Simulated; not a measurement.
# Li2O8P2Pt2, a composed functional: a self-consistent calculation at fixed positions

Program: an electronic-structure code (development build), plane waves with its own PAW datasets. The cell is a known structure type with other elements put in, at an estimated volume. It was generated, and needn't be a real material.

## Input

Lengths are in Å, energies in eV and positions fractional. Keys for the starting density, mixing and convergence are left out.

```yaml
crystal:
  lattice:
    - [2.7776, 4.21316, 0.0]
    - [2.7776, -4.21316, 0.0]
    - [0.0, 0.0, -6.349497]
  atoms:
    - { symbol: Li, position: [0.675, 0.325, 0.75] }
    - { symbol: Li, position: [0.325, 0.675, 0.25] }
    - { symbol: O, position: [0.246, 0.754, 0.956] }
    - { symbol: O, position: [0.754, 0.246, 0.456] }
    - { symbol: O, position: [0.754, 0.246, 0.044] }
    - { symbol: O, position: [0.246, 0.754, 0.544] }
    - { symbol: P, position: [0.3504, 0.6496, 0.75] }
    - { symbol: P, position: [0.6496, 0.3504, 0.25] }
    - { symbol: O, position: [0.693, 0.761, 0.75] }
    - { symbol: O, position: [0.307, 0.239, 0.25] }
    - { symbol: O, position: [0.761, 0.693, 0.25] }
    - { symbol: O, position: [0.239, 0.307, 0.75] }
    - { symbol: Pt, position: [0.0, 0.0, 0.0] }
    - { symbol: Pt, position: [0.0, 0.0, 0.5] }
kpoints:
  mp_grid: { grid: [4, 4, 3], shift: [0.0, 0.0, 0.5] }
magnetization:
  spin_polarized: false
scf:
  occupations: { method: fermi_dirac }
  lower_state_search: "off"
hamiltonian:
  pseudopotentials: { kind: paw }
  xc:
    exchange: { pbe: { weight: 1.0, kappa: 0.858, mu: 0.2203 } }
    correlation: pbe
basis:
  ecutwfc: 420
```

## Result

- Free energy: -31514.7649 eV per cell, -2251.0546 eV per atom (its zero depends on the PAW datasets)
- Energy extrapolated to zero smearing: -31514.6727 eV per cell
- Valence electrons: 100
- k-points at the start of the run: 14
- Spin: not polarised

Electrons near each atom are the smooth valence density's integral over a sphere (radii in Å: Li 1.40, O 0.95, P 1.39, Pt 1.40). The spheres may overlap, only waves up to 11 Å⁻¹ are summed, and the values aren't ionic charges.

| Atom | Electrons |
|---|---|
| Li 1 | 3.15 |
| Li 2 | 3.15 |
| O 3 | 5.87 |
| O 4 | 5.87 |
| O 5 | 5.87 |
| O 6 | 5.87 |
| P 7 | 8.89 |
| P 8 | 8.89 |
| O 9 | 5.84 |
| O 10 | 5.84 |
| O 11 | 5.84 |
| O 12 | 5.84 |
| Pt 13 | 16.98 |
| Pt 14 | 16.98 |

Long-wave Fourier components of the smooth valence density, as its integral over the cell times exp(-iG·r), in electrons:

| h k l | d, Å | Re | Im |
|---|---|---|---|
| 0 1 0 | 4.638 | 20.5 | 0.00 |
| 1 0 0 | 4.638 | 20.5 | 0.00 |
| 1 -1 0 | 4.213 | 21.2 | 0.00 |
| 0 1 1 | 3.745 | -6.09 | 0.00 |
| 0 1 -1 | 3.745 | 6.09 | 0.00 |
| 1 0 1 | 3.745 | 6.09 | 0.00 |
| 1 0 -1 | 3.745 | -6.09 | 0.00 |
| 1 -1 1 | 3.511 | -8.44 | 0.00 |
| 1 -1 -1 | 3.511 | 8.44 | 0.00 |
| 0 0 2 | 3.175 | 13.0 | 0.00 |
| 1 1 0 | 2.778 | 26.9 | 0.00 |
| 0 1 2 | 2.620 | 24.4 | 0.00 |
| 0 1 -2 | 2.620 | 24.4 | 0.00 |
| 1 0 2 | 2.620 | 24.4 | 0.00 |

This state isn't known to be the ground state.
